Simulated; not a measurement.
# W2Cu2O8, a composed functional +U: a self-consistent calculation at fixed positions

Program: an electronic-structure code (development build), plane waves with its own PAW datasets. The cell matches entry 4000808 of the Crystallography Open Database, at 0.979 times its volume per atom.

## Input

Lengths are in Å, energies in eV and positions fractional. Keys for the starting density, mixing and convergence are left out.

```yaml
crystal:
  lattice:
    - [4.6618133, 0.0, 0.0]
    - [0.71273615, 5.74674982, 0.0]
    - [-0.20190269, -0.11458429, 4.83596356]
  atoms:
    - { symbol: W, position: [0.02109, 0.17346, 0.25401], spin: 1.0 }
    - { symbol: W, position: [0.97891, 0.82654, 0.74599], spin: -1.0 }
    - { symbol: Cu, position: [0.4956, 0.6596, 0.2456], spin: 1.0 }
    - { symbol: Cu, position: [0.5044, 0.3404, 0.7544], spin: -1.0 }
    - { symbol: O, position: [0.251, 0.3543, 0.426] }
    - { symbol: O, position: [0.749, 0.6457, 0.574] }
    - { symbol: O, position: [0.217, 0.8825, 0.43] }
    - { symbol: O, position: [0.783, 0.1175, 0.57] }
    - { symbol: O, position: [0.734, 0.3803, 0.096] }
    - { symbol: O, position: [0.266, 0.6197, 0.904] }
    - { symbol: O, position: [0.783, 0.9075, 0.053] }
    - { symbol: O, position: [0.217, 0.0925, 0.947] }
kpoints:
  mp_grid: { grid: [4, 3, 4], shift: [0.5, 0.5, 0.0] }
magnetization:
  spin_polarized: true
scf:
  occupations: { method: fermi_dirac }
  lower_state_search: "off"
hamiltonian:
  pseudopotentials: { kind: paw }
  xc:
    exchange: { pbe: { weight: 1.0, kappa: 0.558, mu: 0.1439 } }
    correlation: { pbe: 1.0 }
  hubbard:
    projectors: all-electron-ortho-atomic
    sites:
      - { species: Cu, l: d, u_eff: 3.33 }
      - { species: W, l: d, u_eff: 1.97 }
basis:
  ecutwfc: 420
```

## Result

- Free energy: -38196.1653 eV per cell, -3183.0138 eV per atom (its zero depends on the PAW datasets)
- Energy extrapolated to zero smearing: -38196.1646 eV per cell
- Valence electrons: 114
- k-points at the start of the run: 24
- Spin: collinear
- Total spin moment of the cell: about 0.0 μB

Electrons near each atom are the smooth valence density's integral over a sphere (radii in Å: W 1.40, Cu 1.40, O 0.95). The spheres may overlap, only waves up to 11 Å⁻¹ are summed, and the values aren't ionic charges. The spin moments are the program's own, from other spheres that don't overlap.

| Atom | Electrons | Spin moment, μB |
|---|---|---|
| W 1 | 13.83 | -0.01 |
| W 2 | 13.83 | 0.01 |
| Cu 3 | 18.95 | 0.64 |
| Cu 4 | 18.95 | -0.64 |
| O 5 | 5.79 | -0.05 |
| O 6 | 5.79 | 0.05 |
| O 7 | 5.79 | 0.05 |
| O 8 | 5.79 | -0.05 |
| O 9 | 5.77 | -0.01 |
| O 10 | 5.77 | 0.01 |
| O 11 | 5.78 | 0.00 |
| O 12 | 5.78 | 0.00 |

Long-wave Fourier components of the smooth valence density, as its integral over the cell times exp(-iG·r), in electrons:

| h k l | d, Å | Re | Im |
|---|---|---|---|
| 0 1 0 | 5.745 | -5.62 | 0.00 |
| 0 0 1 | 4.836 | 0.10 | 0.00 |
| 1 0 0 | 4.623 | -9.99 | 0.00 |
| 1 1 0 | 3.838 | 27.8 | 0.00 |
| 0 1 -1 | 3.744 | -8.22 | 0.00 |
| 0 1 1 | 3.657 | 8.26 | 0.00 |
| 1 0 -1 | 3.408 | 0.95 | 0.00 |
| 1 -1 0 | 3.405 | 28.6 | 0.00 |
| 1 0 1 | 3.279 | -4.58 | 0.00 |
| 1 1 -1 | 3.079 | 40.7 | 0.00 |
| 1 1 1 | 2.939 | -34.5 | 0.00 |
| 0 2 0 | 2.873 | -17.1 | 0.00 |
| 1 -1 -1 | 2.803 | -32.4 | 0.00 |
| 1 -1 1 | 2.765 | 31.2 | 0.00 |

This state isn't known to be the ground state.
